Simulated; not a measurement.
# Fe6Y10, PBE: a self-consistent calculation at fixed positions

Program: an electronic-structure code (development build), plane waves with its own PAW datasets. The cell is a known structure type with other elements put in, at an estimated volume. It was generated, and needn't be a real material.

## Input

Lengths are in Å, energies in eV and positions fractional. Keys for the starting density, mixing and convergence are left out.

```yaml
crystal:
  lattice:
    - [0.0, 0.0, 5.719473]
    - [5.493703, -5.493703, 2.859737]
    - [5.493703, 5.493703, -2.859737]
  atoms:
    - { symbol: Fe, position: [0.657, 0.5, 0.814] }
    - { symbol: Fe, position: [0.157, 0.186, 0.5] }
    - { symbol: Fe, position: [0.343, 0.5, 0.186] }
    - { symbol: Fe, position: [0.843, 0.814, 0.5] }
    - { symbol: Fe, position: [0.25, 0.0, 0.0] }
    - { symbol: Fe, position: [0.75, 0.0, 0.0] }
    - { symbol: "Y", position: [0.219, 0.864, 0.302] }
    - { symbol: "Y", position: [0.083, 0.698, 0.864] }
    - { symbol: "Y", position: [0.781, 0.136, 0.698] }
    - { symbol: "Y", position: [0.917, 0.302, 0.136] }
    - { symbol: "Y", position: [0.281, 0.302, 0.864] }
    - { symbol: "Y", position: [0.417, 0.864, 0.698] }
    - { symbol: "Y", position: [0.719, 0.698, 0.136] }
    - { symbol: "Y", position: [0.583, 0.136, 0.302] }
    - { symbol: "Y", position: [0.75, 0.5, 0.5] }
    - { symbol: "Y", position: [0.25, 0.5, 0.5] }
kpoints:
  mp_grid: { grid: [4, 3, 3], shift: [0.0, 0.5, 0.5] }
magnetization:
  spin_polarized: false
scf:
  occupations: { method: cold, width: 0.0244 }
  lower_state_search: "off"
hamiltonian:
  pseudopotentials: { kind: paw }
  xc: pbe
basis:
  ecutwfc: 420
```

## Result

- Free energy: -65365.6663 eV per cell, -4085.3541 eV per atom (its zero depends on the PAW datasets)
- Energy extrapolated to zero smearing: -65365.6663 eV per cell
- Valence electrons: 206
- k-points at the start of the run: 14
- Spin: not polarised

Electrons near each atom are the smooth valence density's integral over a sphere (radii in Å: Fe 1.40, Y 1.40). The spheres may overlap, only waves up to 11 Å⁻¹ are summed, and the values aren't ionic charges.

| Atom | Electrons |
|---|---|
| Fe 1 | 15.55 |
| Fe 2 | 15.55 |
| Fe 3 | 15.55 |
| Fe 4 | 15.55 |
| Fe 5 | 15.58 |
| Fe 6 | 15.58 |
| Y 7 | 8.97 |
| Y 8 | 8.97 |
| Y 9 | 8.97 |
| Y 10 | 8.97 |
| Y 11 | 8.97 |
| Y 12 | 8.97 |
| Y 13 | 8.97 |
| Y 14 | 8.97 |
| Y 15 | 9.19 |
| Y 16 | 9.19 |

Long-wave Fourier components of the smooth valence density, as its integral over the cell times exp(-iG·r), in electrons:

| h k l | d, Å | Re | Im |
|---|---|---|---|
| 0 1 0 | 7.769 | 5.50 | 0.00 |
| 0 0 1 | 7.769 | 5.50 | 0.00 |
| 0 1 1 | 5.494 | 9.08 | 0.00 |
| 0 1 -1 | 5.494 | 9.08 | 0.00 |
| 0 2 0 | 3.885 | 22.3 | 0.00 |
| 0 0 2 | 3.885 | 22.3 | 0.00 |
| 1 2 0 | 3.727 | -22.2 | 0.00 |
| 1 -1 -1 | 3.727 | -22.2 | 0.00 |
| 1 2 -1 | 3.727 | 22.2 | 0.00 |
| 1 -1 0 | 3.727 | 22.2 | 0.00 |
| 1 0 1 | 3.727 | -22.2 | 0.00 |
| 1 0 -2 | 3.727 | 22.2 | 0.00 |
| 1 1 1 | 3.727 | 22.2 | 0.00 |
| 1 1 -2 | 3.727 | -22.2 | 0.00 |

This state isn't known to be the ground state.
